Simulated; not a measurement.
# VPt, r2SCAN0: a self-consistent calculation at fixed positions

Program: an electronic-structure code (development build), plane waves with its own PAW datasets. The cell is a known structure type with other elements put in, at an estimated volume. It was generated, and needn't be a real material.

## Input

Lengths are in Å, energies in eV and positions fractional. Keys for the starting density, mixing and convergence are left out.

```yaml
crystal:
  lattice:
    - [2.865802, 0.0, 0.0]
    - [0.0, 2.865802, 0.0]
    - [0.0, 0.0, 3.719359]
  atoms:
    - { symbol: V, position: [0.0, 0.0, 0.0], spin: 2.0 }
    - { symbol: Pt, position: [0.5, 0.5, 0.5] }
kpoints:
  mp_grid: { grid: [6, 6, 5], shift: [0, 0, 0] }
magnetization:
  spin_polarized: true
scf:
  occupations: { method: fermi_dirac }
hamiltonian:
  pseudopotentials: { kind: paw }
  xc: r2scan0
basis:
  ecutwfc: 500
```

## Result

- Free energy: -15449.6484 eV per cell, -7724.8242 eV per atom (its zero depends on the PAW datasets)
- Energy extrapolated to zero smearing: -15449.6451 eV per cell
- Valence electrons: 31
- k-points at the start of the run: 30
- Spin: collinear
- Total spin moment of the cell: about 2.4 μB

Electrons near each atom are the smooth valence density's integral over a sphere (radii in Å: V 1.40, Pt 1.40). The spheres may overlap, only waves up to 11 Å⁻¹ are summed, and the values aren't ionic charges. The spin moments are the program's own, from other spheres that don't overlap.

| Atom | Electrons | Spin moment, μB |
|---|---|---|
| V 1 | 12.09 | 2.10 |
| Pt 2 | 17.18 | 0.13 |

Long-wave Fourier components of the smooth valence density, as its integral over the cell times exp(-iG·r), in electrons:

| h k l | d, Å | Re | Im |
|---|---|---|---|
| 0 0 1 | 3.719 | -3.35 | 0.00 |
| 0 1 0 | 2.866 | -2.41 | 0.00 |
| 1 0 0 | 2.866 | -2.41 | 0.00 |
| 0 1 1 | 2.270 | 14.3 | 0.00 |
| 0 1 -1 | 2.270 | 14.3 | 0.00 |
| 1 0 1 | 2.270 | 14.3 | 0.00 |
| 1 0 -1 | 2.270 | 14.3 | 0.00 |
| 1 1 0 | 2.026 | 12.3 | 0.00 |
| 1 -1 0 | 2.026 | 12.3 | 0.00 |
| 0 0 2 | 1.860 | 10.7 | 0.00 |
| 1 1 1 | 1.780 | -0.11 | 0.00 |
| 1 1 -1 | 1.780 | -0.11 | 0.00 |
| 1 -1 1 | 1.780 | -0.12 | 0.00 |
| 1 -1 -1 | 1.780 | -0.12 | 0.00 |

This state isn't known to be the ground state.
